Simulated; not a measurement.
# Ga4O2N4, PBE: a self-consistent calculation at fixed positions

Program: an electronic-structure code (development build), plane waves with its own PAW datasets. The cell is a known structure type with other elements put in, at an estimated volume. It was generated, and needn't be a real material.

## Input

Lengths are in Å, energies in eV and positions fractional. Keys for the starting density, mixing and convergence are left out.

```yaml
crystal:
  lattice:
    - [4.548616, 2.827269, 0.0]
    - [4.548616, -2.827269, 0.0]
    - [0.0, 0.0, -4.989961]
  atoms:
    - { symbol: Ga, position: [0.33, 0.032, 0.729] }
    - { symbol: Ga, position: [0.67, 0.968, 0.229] }
    - { symbol: Ga, position: [0.968, 0.67, 0.729] }
    - { symbol: Ga, position: [0.032, 0.33, 0.229] }
    - { symbol: O, position: [0.204, 0.796, 0.77] }
    - { symbol: O, position: [0.796, 0.204, 0.27] }
    - { symbol: "N", position: [0.3465, 0.0931, 0.374] }
    - { symbol: "N", position: [0.6535, 0.9069, 0.874] }
    - { symbol: "N", position: [0.9069, 0.6535, 0.374] }
    - { symbol: "N", position: [0.0931, 0.3465, 0.874] }
kpoints:
  mp_grid: { grid: [4, 4, 4], shift: [0.5, 0.5, 0.0] }
magnetization:
  spin_polarized: false
scf:
  occupations: { method: fermi_dirac }
  lower_state_search: "off"
hamiltonian:
  pseudopotentials: { kind: paw }
  xc: pbe
basis:
  ecutwfc: 420
```

## Result

- Free energy: -17792.7865 eV per cell, -1779.2787 eV per atom (its zero depends on the PAW datasets)
- Energy extrapolated to zero smearing: -17792.6127 eV per cell
- Valence electrons: 84
- k-points at the start of the run: 18
- Spin: not polarised

Electrons near each atom are the smooth valence density's integral over a sphere (radii in Å: Ga 1.40, O 0.95, N 1.02). The spheres may overlap, only waves up to 11 Å⁻¹ are summed, and the values aren't ionic charges.

| Atom | Electrons |
|---|---|
| Ga 1 | 14.55 |
| Ga 2 | 14.55 |
| Ga 3 | 14.55 |
| Ga 4 | 14.55 |
| O 5 | 5.84 |
| O 6 | 5.84 |
| N 7 | 5.18 |
| N 8 | 5.18 |
| N 9 | 5.18 |
| N 10 | 5.18 |

Long-wave Fourier components of the smooth valence density, as its integral over the cell times exp(-iG·r), in electrons:

| h k l | d, Å | Re | Im |
|---|---|---|---|
| 0 1 0 | 4.802 | 16.2 | 0.00 |
| 1 0 0 | 4.802 | 16.2 | 0.00 |
| 1 1 0 | 4.549 | -32.9 | 0.00 |
| 0 1 1 | 3.460 | -20.7 | -2.00 |
| 0 1 -1 | 3.460 | 20.7 | -2.00 |
| 1 0 1 | 3.460 | 20.7 | 2.00 |
| 1 0 -1 | 3.460 | -20.7 | 2.00 |
| 1 -1 0 | 2.827 | -17.9 | 0.00 |
| 1 2 0 | 2.672 | -21.8 | 0.00 |
| 2 1 0 | 2.672 | -21.8 | 0.00 |
| 0 0 2 | 2.495 | -39.1 | 5.12 |
| 1 -1 1 | 2.460 | 26.5 | 11.6 |
| 1 -1 -1 | 2.460 | -26.5 | 11.6 |
| 0 2 0 | 2.401 | 0.05 | 0.00 |

This state isn't known to be the ground state.
